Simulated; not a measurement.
# P4Mg2Gd4, PBE: a self-consistent calculation at fixed positions

Program: an electronic-structure code (development build), plane waves with its own PAW datasets. The cell is a known structure type with other elements put in, then strained and with its atoms displaced. It was generated, and needn't be a real material.

## Input

Lengths are in Å, energies in eV and positions fractional. Keys for the starting density, mixing and convergence are left out.

```yaml
crystal:
  lattice:
    - [7.351198, 0.118535, 0.09094]
    - [0.118535, 7.176311, -0.135951]
    - [0.053417, -0.079855, 4.260979]
  atoms:
    - { symbol: P, position: [0.109725, 0.615814, 0.518375] }
    - { symbol: P, position: [0.39013, 0.115684, 0.513709] }
    - { symbol: P, position: [0.877297, 0.327722, 0.555042] }
    - { symbol: P, position: [0.656909, 0.896411, 0.514353] }
    - { symbol: Mg, position: [0.012097, 0.023081, 0.389957] }
    - { symbol: Mg, position: [0.511446, 0.512506, 0.518888] }
    - { symbol: Gd, position: [0.135965, 0.320902, 0.987235], spin: 7.0 }
    - { symbol: Gd, position: [0.673056, 0.137354, 0.05666], spin: -7.0 }
    - { symbol: Gd, position: [0.846975, 0.672443, 0.032968], spin: 7.0 }
    - { symbol: Gd, position: [0.293418, 0.835178, 0.978827], spin: -7.0 }
kpoints:
  mp_grid: { grid: [3, 3, 4], shift: [0.5, 0.5, 0.5] }
magnetization:
  spin_polarized: true
scf:
  occupations: { method: cold, width: 0.091 }
hamiltonian:
  pseudopotentials: { kind: paw }
  xc: pbe
basis:
  ecutwfc: 420
```

## Result

- Free energy: -44207.3601 eV per cell, -4420.7360 eV per atom (its zero depends on the PAW datasets)
- Energy extrapolated to zero smearing: -44207.3609 eV per cell
- Valence electrons: 112
- k-points at the start of the run: 18
- Spin: collinear
- Total spin moment of the cell: about 0.0 μB

Electrons near each atom are the smooth valence density's integral over a sphere (radii in Å: P 1.39, Mg 1.40, Gd 1.40). The spheres may overlap, only waves up to 11 Å⁻¹ are summed, and the values aren't ionic charges. The spin moments are the program's own, from other spheres that don't overlap.

| Atom | Electrons | Spin moment, μB |
|---|---|---|
| P 1 | 4.51 | 0.00 |
| P 2 | 4.50 | 0.01 |
| P 3 | 4.60 | -0.01 |
| P 4 | 4.58 | 0.01 |
| Mg 5 | 9.15 | 0.00 |
| Mg 6 | 8.78 | 0.00 |
| Gd 7 | 15.80 | 6.89 |
| Gd 8 | 15.84 | -6.88 |
| Gd 9 | 15.76 | 6.93 |
| Gd 10 | 15.73 | -6.92 |

Long-wave Fourier components of the smooth valence density, as its integral over the cell times exp(-iG·r), in electrons:

| h k l | d, Å | Re | Im |
|---|---|---|---|
| 1 0 0 | 7.346 | 8.74 | 0.90 |
| 0 1 0 | 7.170 | 5.51 | -0.49 |
| 1 1 0 | 5.219 | -2.58 | -0.82 |
| 1 -1 0 | 5.048 | -5.72 | 1.57 |
| 0 0 1 | 4.258 | 25.3 | -6.83 |
| 1 0 1 | 3.726 | 14.9 | -6.05 |
| 0 1 -1 | 3.724 | 5.34 | 9.50 |
| 2 0 0 | 3.673 | -7.83 | -6.43 |
| 1 0 -1 | 3.643 | 0.39 | 2.98 |
| 0 1 1 | 3.601 | 1.89 | -5.17 |
| 0 2 0 | 3.585 | -7.13 | -5.85 |
| 1 -1 1 | 3.329 | -21.7 | -4.27 |
| 1 1 -1 | 3.314 | -23.7 | 4.40 |
| 2 1 0 | 3.314 | -33.0 | -9.22 |

This state isn't known to be the ground state.
